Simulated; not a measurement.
# Zr2Mo4, PBE: a self-consistent calculation at fixed positions

Program: an electronic-structure code (development build), plane waves with its own PAW datasets. The cell matches entry 1522745 of the Crystallography Open Database, at 1.008 times its volume per atom.

## Input

Lengths are in Å, energies in eV and positions fractional. Keys for the starting density, mixing and convergence are left out.

```yaml
crystal:
  lattice:
    - [0.0, 3.80335149, 3.80335149]
    - [3.80335149, 0.0, 3.80335149]
    - [3.80335149, 3.80335149, 0.0]
  atoms:
    - { symbol: Zr, position: [0.0, 0.0, 0.0] }
    - { symbol: Zr, position: [0.25, 0.25, 0.25] }
    - { symbol: Mo, position: [0.625, 0.625, 0.625], spin: 2, spin_axis: [0.72393, 0.50798, -0.46677] }
    - { symbol: Mo, position: [0.125, 0.625, 0.625], spin: 2, spin_axis: [0.95009, 0.28568, 0.12533] }
    - { symbol: Mo, position: [0.625, 0.625, 0.125], spin: 2, spin_axis: [-0.41259, -0.46883, 0.781] }
    - { symbol: Mo, position: [0.625, 0.125, 0.625], spin: 2, spin_axis: [-0.79602, 0.27809, 0.5376] }
kpoints:
  mp_grid: { grid: [4, 4, 4], shift: [0.0, 0.0, 0.0] }
magnetization:
  noncollinear: true
  spin_orbit: false
scf:
  occupations: { method: fermi_dirac, width: 0.0402 }
hamiltonian:
  pseudopotentials: { kind: paw }
  xc: pbe
basis:
  ecutwfc: 420
```

## Result

- Free energy: -28192.6914 eV per cell, -4698.7819 eV per atom (its zero depends on the PAW datasets)
- Energy extrapolated to zero smearing: -28192.6906 eV per cell
- Valence electrons: 80
- k-points at the start of the run: 36
- Spin: spinor wavefunctions, with every site's spin moment under 0.01 μB

Electrons near each atom are the smooth valence density's integral over a sphere (radii in Å: Zr 1.40, Mo 1.40). The spheres may overlap, only waves up to 11 Å⁻¹ are summed, and the values aren't ionic charges.

| Atom | Electrons |
|---|---|
| Zr 1 | 9.98 |
| Zr 2 | 9.98 |
| Mo 3 | 12.84 |
| Mo 4 | 12.84 |
| Mo 5 | 12.84 |
| Mo 6 | 12.84 |

Long-wave Fourier components of the smooth valence density, as its integral over the cell times exp(-iG·r), in electrons:

| h k l | d, Å | Re | Im |
|---|---|---|---|
| 0 0 1 | 4.392 | -6.38 | 6.38 |
| 0 1 0 | 4.392 | -6.38 | 6.38 |
| 1 0 0 | 4.392 | -6.38 | 6.38 |
| 1 1 1 | 4.392 | -6.38 | -6.38 |
| 0 1 -1 | 2.689 | 10.2 | 0.00 |
| 1 0 -1 | 2.689 | 10.2 | 0.00 |
| 1 1 2 | 2.689 | 10.2 | 0.00 |
| 1 2 1 | 2.689 | 10.2 | 0.00 |
| 1 -1 0 | 2.689 | 10.2 | 0.00 |
| 2 1 1 | 2.689 | 10.2 | 0.00 |
| 0 1 2 | 2.293 | 11.7 | 11.7 |
| 0 2 1 | 2.293 | 11.7 | 11.7 |
| 1 0 2 | 2.293 | 11.7 | 11.7 |
| 1 1 -1 | 2.293 | 11.7 | -11.7 |

This state isn't known to be the ground state.
